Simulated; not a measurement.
# FeCo, PBE: a self-consistent calculation at fixed positions

Program: an electronic-structure code (development build), plane waves with its own PAW datasets. The cell is a known structure type with other elements put in, at an estimated volume. It was generated, and needn't be a real material.

## Input

Lengths are in Å, energies in eV and positions fractional. Keys for the starting density, mixing and convergence are left out.

```yaml
crystal:
  lattice:
    - [2.59611093, 0.0, 0.0]
    - [-1.29805546, 2.24829801, 0.0]
    - [0.0, 0.0, 4.2056997]
  atoms:
    - { symbol: Fe, position: [0.333333333, 0.666666667, 0.25], spin: 2.33, spin_axis: [0.0, 0.0, 1.0] }
    - { symbol: Co, position: [0.666666667, 0.333333333, 0.75], spin: 1.75, spin_axis: [0.86603, 0.0, -0.5] }
kpoints:
  mp_grid: { grid: [8, 8, 4], shift: [0.0, 0.0, 0.0] }
magnetization:
  noncollinear: true
  spin_orbit: false
scf:
  occupations: { method: fermi_dirac }
hamiltonian:
  pseudopotentials: { kind: paw }
  xc: pbe
basis:
  ecutwfc: 420
```

## Result

The moments were held by a constraint that the input above leaves out: spin_locking {"lock_directions": true}.

- Free energy: -9606.1686 eV per cell, -4803.0843 eV per atom (its zero depends on the PAW datasets)
- Energy extrapolated to zero smearing: -9606.1068 eV per cell
- Valence electrons: 33
- k-points at the start of the run: 30
- Spin: spinor wavefunctions
- Total spin moment of the cell: about (1.1, 0.0, 1.7) μB

Electrons near each atom are the smooth valence density's integral over a sphere (radii in Å: Fe 1.40, Co 1.39). The spheres may overlap, only waves up to 11 Å⁻¹ are summed, and the values aren't ionic charges. The spin moments are the program's own, under a smooth weight round each atom that overlaps its neighbours', so an atom can show some of a neighbour's spin and they needn't add up to the total.

| Atom | Electrons | Spin moment (x, y, z), μB |
|---|---|---|
| Fe 1 | 15.75 | 0.00, 0.00, 2.30 |
| Co 2 | 16.72 | 1.08, 0.00, -0.61 |

Long-wave Fourier components of the smooth valence density, as its integral over the cell times exp(-iG·r), in electrons:

| h k l | d, Å | Re | Im |
|---|---|---|---|
| 0 0 1 | 4.206 | 0.00 | 1.11 |
| 0 1 0 | 2.248 | -9.86 | -1.03 |
| 1 0 0 | 2.248 | -9.86 | 1.03 |
| 1 -1 0 | 2.248 | -9.86 | -1.03 |
| 0 0 2 | 2.103 | -18.7 | 0.00 |
| 0 1 1 | 1.983 | 15.3 | -0.58 |
| 0 1 -1 | 1.983 | -15.3 | 0.58 |
| 1 0 1 | 1.983 | -15.3 | -0.58 |
| 1 0 -1 | 1.983 | 15.3 | 0.58 |
| 1 -1 1 | 1.983 | 15.3 | -0.58 |
| 1 -1 -1 | 1.983 | -15.3 | 0.58 |
| 0 1 2 | 1.536 | 6.73 | 0.97 |
| 0 1 -2 | 1.536 | 6.73 | 0.97 |
| 1 0 2 | 1.536 | 6.73 | -0.97 |
